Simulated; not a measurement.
# Rb4Cu4O4, r2SCAN: a self-consistent calculation at fixed positions

Program: an electronic-structure code (development build), plane waves with its own PAW datasets. The cell is strained, with displaced atoms. It was generated, and needn't be a real material.

## Input

Lengths are in Å, energies in eV and positions fractional. Keys for the starting density, mixing and convergence are left out.

```yaml
crystal:
  lattice:
    - [-0.011955, -0.001295, 5.829311]
    - [4.836784, -4.81335, 2.905885]
    - [4.81865, 4.78326, -2.925556]
  atoms:
    - { symbol: Rb, position: [0.243716, 0.187318, 0.177798] }
    - { symbol: Rb, position: [0.56313, 0.177302, 0.815472] }
    - { symbol: Rb, position: [0.243928, 0.821713, 0.815797] }
    - { symbol: Rb, position: [0.929637, 0.823082, 0.182235] }
    - { symbol: Cu, position: [0.897648, 0.205431, 0.496722] }
    - { symbol: Cu, position: [0.895845, 0.50017, 0.79277] }
    - { symbol: Cu, position: [0.609306, 0.797962, 0.503082] }
    - { symbol: Cu, position: [0.597502, 0.503765, 0.200209] }
    - { symbol: O, position: [0.742773, 0.17843, 0.176044] }
    - { symbol: O, position: [0.078392, 0.179674, 0.826859] }
    - { symbol: O, position: [0.748311, 0.818381, 0.81426] }
    - { symbol: O, position: [0.436096, 0.81454, 0.177791] }
kpoints:
  mp_grid: { grid: [4, 3, 3], shift: [0.0, 0.5, 0.5] }
magnetization:
  spin_polarized: false
scf:
  occupations: { method: fermi_dirac }
  lower_state_search: "off"
hamiltonian:
  pseudopotentials: { kind: paw }
  xc: r2scan
basis:
  ecutwfc: 500
```

## Result

- Free energy: -41907.3485 eV per cell, -3492.2790 eV per atom (its zero depends on the PAW datasets)
- Energy extrapolated to zero smearing: -41907.3483 eV per cell
- Valence electrons: 136
- k-points at the start of the run: 19
- Spin: not polarised

Electrons near each atom are the smooth valence density's integral over a sphere (radii in Å: Rb 1.40, Cu 1.40, O 0.95). The spheres may overlap, only waves up to 11 Å⁻¹ are summed, and the values aren't ionic charges.

| Atom | Electrons |
|---|---|
| Rb 1 | 7.56 |
| Rb 2 | 7.56 |
| Rb 3 | 7.56 |
| Rb 4 | 7.55 |
| Cu 5 | 18.11 |
| Cu 6 | 18.14 |
| Cu 7 | 18.17 |
| Cu 8 | 18.15 |
| O 9 | 5.54 |
| O 10 | 5.54 |
| O 11 | 5.56 |
| O 12 | 5.54 |

Long-wave Fourier components of the smooth valence density, as the integral over the cell of the density times exp(-iG·r), in electrons:

| h k l | d, Å | Re | Im |
|---|---|---|---|
| 0 1 0 | 6.827 | -2.84 | 0.28 |
| 0 0 1 | 6.785 | -2.81 | 0.45 |
| 1 0 -1 | 4.999 | -0.93 | -40.2 |
| 1 1 -1 | 4.983 | 0.59 | 39.6 |
| 1 1 0 | 4.981 | -1.18 | -38.8 |
| 1 0 0 | 4.981 | -0.11 | 39.9 |
| 0 1 1 | 4.828 | -11.3 | -0.09 |
| 0 1 -1 | 4.798 | -10.3 | -0.56 |
| 1 -1 -1 | 3.478 | -1.20 | -9.44 |
| 1 0 -2 | 3.468 | -0.58 | -11.5 |
| 1 2 0 | 3.467 | -0.91 | -9.03 |
| 1 -1 0 | 3.466 | 1.67 | 10.7 |
| 1 2 -1 | 3.462 | 0.62 | 11.7 |
| 1 1 -2 | 3.457 | 0.39 | 9.55 |

This state isn't known to be the ground state.
